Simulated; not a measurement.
# F8S4Yb6, PBE: a self-consistent calculation at fixed positions

Program: an electronic-structure code (development build), plane waves with its own PAW datasets. The cell is a crystal's, with a point defect. It was generated, and needn't be a real material.

## Input

Lengths are in Å, energies in eV and positions fractional. Keys for the starting density, mixing and convergence are left out.

```yaml
crystal:
  lattice:
    - [-0.024091, 7.851138, 0.018437]
    - [3.916204, -0.012046, -0.010817]
    - [1.978574, 1.93418, -9.449607]
  atoms:
    - { symbol: F, position: [0.46395, 0.442472, 0.159773] }
    - { symbol: F, position: [0.944941, 0.430855, 0.165808] }
    - { symbol: F, position: [0.201569, 0.968788, 0.166649] }
    - { symbol: F, position: [0.706492, 0.91384, 0.161077] }
    - { symbol: S, position: [0.057041, 0.574777, 0.845308] }
    - { symbol: F, position: [0.540588, 0.569864, 0.839309] }
    - { symbol: F, position: [0.296791, 0.079411, 0.841258] }
    - { symbol: F, position: [0.792417, 0.082728, 0.846272] }
    - { symbol: S, position: [0.101307, 0.200296, 0.614893] }
    - { symbol: S, position: [0.598575, 0.174285, 0.613621] }
    - { symbol: S, position: [0.391698, 0.787635, 0.392201] }
    - { symbol: F, position: [0.923904, 0.822295, 0.385328] }
    - { symbol: Yb, position: [0.984497, 0.001052, 0.997945] }
    - { symbol: Yb, position: [0.504724, 0.022907, 0.995503] }
    - { symbol: Yb, position: [0.184871, 0.356892, 0.319558] }
    - { symbol: Yb, position: [0.689462, 0.312019, 0.31846] }
    - { symbol: Yb, position: [0.337184, 0.668115, 0.676896] }
    - { symbol: Yb, position: [0.812377, 0.667604, 0.683784] }
kpoints:
  mp_grid: { grid: [3, 5, 2], shift: [0.5, 0.0, 0.0] }
magnetization:
  spin_polarized: false
scf:
  occupations: { method: fermi_dirac }
  lower_state_search: "off"
hamiltonian:
  pseudopotentials: { kind: paw }
  xc: pbe
basis:
  ecutwfc: 420
```

## Result

- Free energy: -92874.1723 eV per cell, -5159.6762 eV per atom (its zero depends on the PAW datasets)
- Energy extrapolated to zero smearing: -92873.6124 eV per cell
- Valence electrons: 224
- k-points at the start of the run: 16
- Spin: not polarised

Electrons near each atom are the smooth valence density's integral over a sphere (radii in Å: F 0.96, S 1.32, Yb 1.40). The spheres may overlap, only waves up to 11 Å⁻¹ are summed, and the values aren't ionic charges.

| Atom | Electrons |
|---|---|
| F 1 | 6.71 |
| F 2 | 6.73 |
| F 3 | 6.71 |
| F 4 | 6.72 |
| S 5 | 5.70 |
| F 6 | 6.73 |
| F 7 | 6.71 |
| F 8 | 6.73 |
| S 9 | 5.32 |
| S 10 | 5.47 |
| S 11 | 5.43 |
| F 12 | 6.65 |
| Yb 13 | 22.14 |
| Yb 14 | 21.89 |
| Yb 15 | 21.93 |
| Yb 16 | 21.90 |
| Yb 17 | 22.08 |
| Yb 18 | 21.97 |

Long-wave Fourier components of the smooth valence density, as its integral over the cell times exp(-iG·r), in electrons:

| h k l | d, Å | Re | Im |
|---|---|---|---|
| 0 0 1 | 9.449 | 17.6 | -1.40 |
| 1 0 0 | 7.694 | -2.51 | 4.90 |
| 1 0 1 | 6.649 | -1.61 | -2.82 |
| 1 0 -1 | 5.458 | -0.51 | 10.2 |
| 0 0 2 | 4.724 | -29.6 | 2.45 |
| 1 0 2 | 4.439 | 2.10 | 3.31 |
| 2 0 0 | 3.847 | -6.40 | 8.24 |
| 2 0 1 | 3.840 | 9.39 | 2.17 |
| 0 1 1 | 3.839 | 2.20 | -4.16 |
| 0 1 0 | 3.830 | 8.27 | -1.97 |
| 1 0 -2 | 3.710 | 1.81 | -3.04 |
| 1 -1 0 | 3.496 | 3.82 | 3.71 |
| 1 1 1 | 3.482 | 7.09 | 0.64 |
| 1 -1 -1 | 3.390 | 2.61 | -6.08 |

This state isn't known to be the ground state.
